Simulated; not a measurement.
# WTb, r2SCAN: a self-consistent calculation at fixed positions

Program: an electronic-structure code (development build), plane waves with its own PAW datasets. The cell is a known structure type with other elements put in, at an estimated volume. It was generated, and needn't be a real material.

## Input

Lengths are in Å, energies in eV and positions fractional. Keys for the starting density, mixing and convergence are left out.

```yaml
crystal:
  lattice:
    - [3.12518, 0.0, 0.0]
    - [0.0, 3.12518, 0.0]
    - [0.0, 0.0, 4.141086]
  atoms:
    - { symbol: W, position: [0.0, 0.0, 0.0] }
    - { symbol: Tb, position: [0.5, 0.5, 0.5] }
kpoints:
  mp_grid: { grid: [6, 6, 4], shift: [0.5, 0.5, 0.0] }
magnetization:
  spin_polarized: false
scf:
  occupations: { method: methfessel_paxton, width: 0.0188 }
hamiltonian:
  pseudopotentials: { kind: paw }
  xc: r2scan
basis:
  ecutwfc: 500
```

## Result

- Free energy: -20346.6439 eV per cell, -10173.3220 eV per atom (its zero depends on the PAW datasets)
- Energy extrapolated to zero smearing: -20346.6439 eV per cell
- Valence electrons: 33
- k-points at the start of the run: 72 (the crystal's symmetry wasn't imposed)
- Spin: not polarised

Electrons near each atom are the smooth valence density's integral over a sphere (radii in Å: W 1.40, Tb 1.40). The spheres may overlap, only waves up to 11 Å⁻¹ are summed, and the values aren't ionic charges.

| Atom | Electrons |
|---|---|
| W 1 | 12.34 |
| Tb 2 | 17.15 |

Long-wave Fourier components of the smooth valence density, as its integral over the cell times exp(-iG·r), in electrons:

| h k l | d, Å | Re | Im |
|---|---|---|---|
| 0 0 1 | 4.141 | -4.42 | 0.00 |
| 0 1 0 | 3.125 | -4.32 | 0.00 |
| 1 0 0 | 3.125 | -4.30 | 0.00 |
| 0 1 1 | 2.494 | 15.5 | 0.00 |
| 0 1 -1 | 2.494 | 15.5 | 0.00 |
| 1 0 1 | 2.494 | 15.5 | 0.00 |
| 1 0 -1 | 2.494 | 15.5 | 0.00 |
| 1 1 0 | 2.210 | 13.4 | 0.00 |
| 1 -1 0 | 2.210 | 13.4 | 0.00 |
| 0 0 2 | 2.071 | 12.0 | 0.00 |
| 1 1 1 | 1.950 | -3.71 | 0.00 |
| 1 1 -1 | 1.950 | -3.71 | 0.00 |
| 1 -1 1 | 1.950 | -3.71 | 0.00 |
| 1 -1 -1 | 1.950 | -3.71 | 0.00 |

This state isn't known to be the ground state.
